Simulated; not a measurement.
# Fe4Sb4S4, r2SCAN: a self-consistent calculation at fixed positions

Program: an electronic-structure code (development build), plane waves with its own PAW datasets. The cell is strained, with displaced atoms. It was generated, and needn't be a real material.

## Input

Lengths are in Å, energies in eV and positions fractional. Keys for the starting density, mixing and convergence are left out.

```yaml
crystal:
  lattice:
    - [6.020353, 0.064674, 0.071067]
    - [0.063707, 5.813415, -0.013046]
    - [2.333754, 0.012095, 5.575586]
  atoms:
    - { symbol: Fe, position: [0.697066, 0.047827, 0.27709], spin: 4.0 }
    - { symbol: Fe, position: [0.353032, 0.498936, 0.176625], spin: 4.0 }
    - { symbol: Fe, position: [0.293972, 0.023037, 0.706098], spin: 4.0 }
    - { symbol: Fe, position: [0.668503, 0.468978, 0.854253], spin: -4.0 }
    - { symbol: Sb, position: [0.220693, 0.099712, 0.119125] }
    - { symbol: Sb, position: [0.862266, 0.639748, 0.414749] }
    - { symbol: Sb, position: [0.889981, 0.856203, 0.85344] }
    - { symbol: Sb, position: [0.066978, 0.44882, 0.650865] }
    - { symbol: S, position: [0.644736, 0.153491, 0.666932] }
    - { symbol: S, position: [0.31188, 0.602995, 0.827269] }
    - { symbol: S, position: [0.407079, 0.865774, 0.278186] }
    - { symbol: S, position: [0.717963, 0.342966, 0.140726] }
kpoints:
  mp_grid: { grid: [3, 3, 3], shift: [0.5, 0.5, 0.0] }
magnetization:
  spin_polarized: true
scf:
  occupations: { method: fermi_dirac }
hamiltonian:
  pseudopotentials: { kind: paw }
  xc: r2scan
total_charge: -2
basis:
  ecutwfc: 500
```

## Result

- Free energy: -47528.5271 eV per cell, -3960.7106 eV per atom (its zero depends on the PAW datasets)
- Energy extrapolated to zero smearing: -47528.4289 eV per cell
- Valence electrons: 150
- k-points at the start of the run: 14
- Spin: collinear
- Total spin moment of the cell: about 1.1 μB

Electrons near each atom are the smooth valence density's integral over a sphere (radii in Å: Fe 1.40, Sb 1.40, S 1.32). The spheres may overlap, only waves up to 11 Å⁻¹ are summed, and the values aren't ionic charges. The spin moments are the program's own, from other spheres that don't overlap.

| Atom | Electrons | Spin moment, μB |
|---|---|---|
| Fe 1 | 16.88 | 1.33 |
| Fe 2 | 16.43 | -1.61 |
| Fe 3 | 16.15 | 1.90 |
| Fe 4 | 17.27 | -0.78 |
| Sb 5 | 13.59 | -0.01 |
| Sb 6 | 13.45 | 0.04 |
| Sb 7 | 13.50 | -0.02 |
| Sb 8 | 13.83 | 0.01 |
| S 9 | 5.73 | 0.02 |
| S 10 | 5.71 | 0.01 |
| S 11 | 5.98 | 0.02 |
| S 12 | 6.31 | 0.02 |

Long-wave Fourier components of the smooth valence density, as its integral over the cell times exp(-iG·r), in electrons:

| h k l | d, Å | Re | Im |
|---|---|---|---|
| 0 1 0 | 5.812 | -3.09 | -2.53 |
| 0 0 1 | 5.548 | 9.51 | 3.39 |
| 1 0 0 | 5.525 | -2.39 | 2.31 |
| 1 0 1 | 5.041 | -9.01 | 8.67 |
| 1 1 0 | 4.049 | -8.59 | 4.34 |
| 0 1 -1 | 4.023 | 2.01 | 0.42 |
| 0 1 1 | 4.003 | -4.29 | -10.4 |
| 1 -1 0 | 3.962 | 4.05 | -15.8 |
| 1 1 1 | 3.838 | 41.4 | -6.39 |
| 1 -1 1 | 3.780 | 46.0 | -3.80 |
| 1 0 -1 | 3.312 | -11.7 | -15.6 |
| 1 0 2 | 3.002 | -29.2 | 8.63 |
| 2 0 1 | 2.992 | -2.73 | 7.36 |
| 0 2 0 | 2.906 | 46.4 | -8.25 |

This state isn't known to be the ground state.
